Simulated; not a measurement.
# Pr2O2Br2, PBE: a self-consistent calculation at fixed positions

Program: an electronic-structure code (development build), plane waves with its own PAW datasets. The cell is disordered. It was generated, and needn't be a real material.

## Input

Lengths are in Å, energies in eV and positions fractional. Keys for the starting density, mixing and convergence are left out.

```yaml
crystal:
  lattice:
    - [5.495817, -0.493935, 0.346472]
    - [-0.975532, 4.741998, 0.457872]
    - [0.310123, -0.458257, 5.143053]
  atoms:
    - { symbol: Pr, position: [0.05289, 0.883405, 0.995184] }
    - { symbol: Pr, position: [0.551519, 0.309099, 0.313986] }
    - { symbol: O, position: [0.812096, 0.436933, 0.729778] }
    - { symbol: O, position: [0.400083, 0.587065, 0.853117] }
    - { symbol: Br, position: [0.980223, 0.140973, 0.507728] }
    - { symbol: Br, position: [0.198427, 0.669051, 0.474582] }
kpoints:
  mp_grid: { grid: [4, 4, 4], shift: [0.0, 0.5, 0.0] }
magnetization:
  spin_polarized: false
scf:
  occupations: { method: fermi_dirac }
  lower_state_search: "off"
hamiltonian:
  pseudopotentials: { kind: paw }
  xc: pbe
basis:
  ecutwfc: 420
```

## Result

- Free energy: -20568.0845 eV per cell, -3428.0141 eV per atom (its zero depends on the PAW datasets)
- Energy extrapolated to zero smearing: -20567.6090 eV per cell
- Valence electrons: 52
- k-points at the start of the run: 32
- Spin: not polarised

Electrons near each atom are the smooth valence density's integral over a sphere (radii in Å: Pr 1.40, O 0.95, Br 1.40). The spheres may overlap, only waves up to 11 Å⁻¹ are summed, and the values aren't ionic charges.

| Atom | Electrons |
|---|---|
| Pr 1 | 10.39 |
| Pr 2 | 10.34 |
| O 3 | 5.49 |
| O 4 | 5.38 |
| Br 5 | 6.35 |
| Br 6 | 6.28 |

Long-wave Fourier components of the smooth valence density, as its integral over the cell times exp(-iG·r), in electrons:

| h k l | d, Å | Re | Im |
|---|---|---|---|
| 1 0 0 | 5.259 | 4.34 | -2.62 |
| 0 0 1 | 5.126 | -1.89 | 1.10 |
| 0 1 0 | 4.665 | -5.66 | -0.90 |
| 1 -1 0 | 4.114 | 0.65 | -9.25 |
| 1 0 1 | 3.944 | 1.00 | 2.84 |
| 0 1 1 | 3.509 | -2.19 | 3.36 |
| 1 0 -1 | 3.447 | 2.46 | -7.05 |
| 0 1 -1 | 3.394 | 8.48 | 13.3 |
| 1 -1 1 | 3.333 | 0.00 | -4.85 |
| 1 -1 -1 | 3.096 | 10.9 | -1.52 |
| 1 1 0 | 3.084 | 18.1 | 2.69 |
| 1 1 1 | 2.768 | 10.3 | 1.38 |
| 2 -1 0 | 2.630 | 5.30 | -3.84 |
| 2 0 0 | 2.630 | 6.05 | 0.20 |

This state isn't known to be the ground state.
